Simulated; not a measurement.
# PrS2Rb, r2SCAN +U with spin-orbit coupling: a self-consistent calculation at fixed positions

Program: an electronic-structure code (development build), plane waves with its own PAW datasets. The cell matches entry 4030792 of the Crystallography Open Database, at 1.038 times its volume per atom.

## Input

Lengths are in Å, energies in eV and positions fractional. Keys for the starting density, mixing and convergence are left out.

```yaml
crystal:
  lattice:
    - [4.27395, 0.0, 0.0]
    - [-2.136975, 3.701356, 0.0]
    - [-2.136975, 1.233785, 7.728073]
  atoms:
    - { symbol: Pr, position: [0.5, 0.5, 0.5], spin: 2, spin_axis: [1.0, 0.0, 0.0] }
    - { symbol: S, position: [0.2329, 0.7671, 0.6987] }
    - { symbol: S, position: [0.7671, 0.2329, 0.3013] }
    - { symbol: Rb, position: [0.0, 0.0, 0.0] }
kpoints:
  mp_grid: { grid: [5, 5, 3], shift: [0.0, 0.0, 0.5] }
magnetization:
  noncollinear: true
  spin_orbit: true
scf:
  occupations: { method: fermi_dirac }
hamiltonian:
  pseudopotentials: { kind: paw_fr }
  xc: r2scan
  hubbard:
    projectors: all-electron-ortho-atomic
    sites: [{ species: Pr, l: f, u_eff: 3.93 }]
basis:
  ecutwfc: 500
```

## Result

- Free energy: -12026.4683 eV per cell, -3006.6171 eV per atom (its zero depends on the PAW datasets)
- Energy extrapolated to zero smearing: -12026.4683 eV per cell
- Valence electrons: 34
- k-points at the start of the run: 38
- Spin: spinor wavefunctions
- Total spin moment of the cell: about (2.0, 0.0, 0.0) μB

Electrons near each atom are the smooth valence density's integral over a sphere (radii in Å: Pr 1.40, S 1.32, Rb 1.40). The spheres may overlap, only waves up to 11 Å⁻¹ are summed, and the values aren't ionic charges. The spin moments are the program's own, under a smooth weight round each atom that overlaps its neighbours', so an atom can show some of a neighbour's spin and they needn't add up to the total.

| Atom | Electrons | Spin moment (x, y, z), μB |
|---|---|---|
| Pr 1 | 10.25 | 1.86, 0.00, 0.00 |
| S 2 | 5.37 | -0.02, 0.00, 0.00 |
| S 3 | 5.37 | -0.02, 0.00, 0.00 |
| Rb 4 | 7.47 | 0.00, 0.00, 0.00 |

Eigenvalues of the Hubbard occupation matrices (spin and orbital together):

- Pr 1 4f: 0.00 0.01 0.01 0.01 0.01 0.01 0.01 0.02 0.02 0.02 0.03 0.04 0.99 0.99

Long-wave Fourier components of the smooth valence density, as its integral over the cell times exp(-iG·r), in electrons:

| h k l | d, Å | Re | Im |
|---|---|---|---|
| 0 0 1 | 7.728 | -6.79 | 0.00 |
| 0 0 2 | 3.864 | 6.70 | 0.00 |
| 0 1 0 | 3.655 | -1.02 | 0.00 |
| 1 0 0 | 3.655 | -1.01 | 0.00 |
| 1 -1 -1 | 3.655 | -1.01 | 0.00 |
| 0 1 1 | 3.526 | 5.05 | 0.00 |
| 1 0 -1 | 3.526 | 5.03 | 0.00 |
| 1 -1 0 | 3.526 | 5.03 | 0.00 |
| 0 1 -1 | 3.119 | 15.5 | 0.00 |
| 1 0 1 | 3.119 | 15.5 | 0.00 |
| 1 -1 -2 | 3.119 | 15.5 | 0.00 |
| 0 1 2 | 2.893 | 1.25 | 0.00 |
| 1 -1 1 | 2.893 | 1.27 | 0.00 |
| 1 0 -2 | 2.893 | 1.27 | 0.00 |

This state isn't known to be the ground state. An open f shell has many self-consistent states, and a run often ends in a higher one.
